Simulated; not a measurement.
# AlPSb4, HSE06: a self-consistent calculation at fixed positions

Program: an electronic-structure code (development build), plane waves with its own PAW datasets. The cell is a known structure type with other elements put in, at an estimated volume. It was generated, and needn't be a real material.

## Input

Lengths are in Å, energies in eV and positions fractional. Keys for the starting density, mixing and convergence are left out.

```yaml
crystal:
  lattice:
    - [5.207386, 0.0, 0.0]
    - [0.0, 3.400132, 0.0]
    - [0.248416, 0.0, 5.470401]
  atoms:
    - { symbol: Al, position: [0.0, 0.0, 0.0] }
    - { symbol: P, position: [0.5, 0.5, 0.5] }
    - { symbol: Sb, position: [0.69, 0.0, 0.33] }
    - { symbol: Sb, position: [0.31, 0.0, 0.67] }
    - { symbol: Sb, position: [0.774, 0.5, 0.814] }
    - { symbol: Sb, position: [0.226, 0.5, 0.186] }
kpoints:
  mp_grid: { grid: [2, 4, 2], shift: [0, 0, 0] }
magnetization:
  spin_polarized: false
scf:
  occupations: { method: fermi_dirac }
hamiltonian:
  pseudopotentials: { kind: paw }
  xc: hse06
basis:
  ecutwfc: 420
```

## Result

The hybrid ran on the mesh above. Its free energy and density were then corrected to a 4×5×4 mesh, by adding the change that a PBE run showed between the two meshes.

- Free energy: -27232.4439 eV per cell, -4538.7406 eV per atom (its zero depends on the PAW datasets)
- Valence electrons: 68
- k-points at the start of the run: 12
- Spin: not polarised

Electrons near each atom are the smooth valence density's integral over a sphere (radii in Å: Al 1.40, P 1.39, Sb 1.40). The spheres may overlap, only waves up to 11 Å⁻¹ are summed, and the values aren't ionic charges.

| Atom | Electrons |
|---|---|
| Al 1 | 3.66 |
| P 2 | 6.82 |
| Sb 3 | 14.04 |
| Sb 4 | 14.04 |
| Sb 5 | 13.72 |
| Sb 6 | 13.72 |

Long-wave Fourier components of the smooth valence density, as its integral over the cell times exp(-iG·r), in electrons:

| h k l | d, Å | Re | Im |
|---|---|---|---|
| 0 0 1 | 5.470 | -4.03 | 0.00 |
| 1 0 0 | 5.202 | -7.08 | 0.00 |
| 1 0 1 | 3.858 | 6.92 | 0.00 |
| 1 0 -1 | 3.687 | 10.6 | 0.00 |
| 0 1 0 | 3.400 | -1.40 | 0.00 |
| 0 1 1 | 2.888 | -12.8 | 0.00 |
| 0 1 -1 | 2.888 | -12.8 | 0.00 |
| 1 1 0 | 2.846 | -6.69 | 0.00 |
| 1 -1 0 | 2.846 | -6.69 | 0.00 |
| 0 0 2 | 2.735 | -18.2 | 0.00 |
| 2 0 0 | 2.601 | -24.7 | 0.00 |
| 1 1 1 | 2.551 | 27.2 | 0.00 |
| 1 -1 1 | 2.551 | 27.2 | 0.00 |
| 1 1 -1 | 2.500 | -25.2 | 0.00 |

This state isn't known to be the ground state.
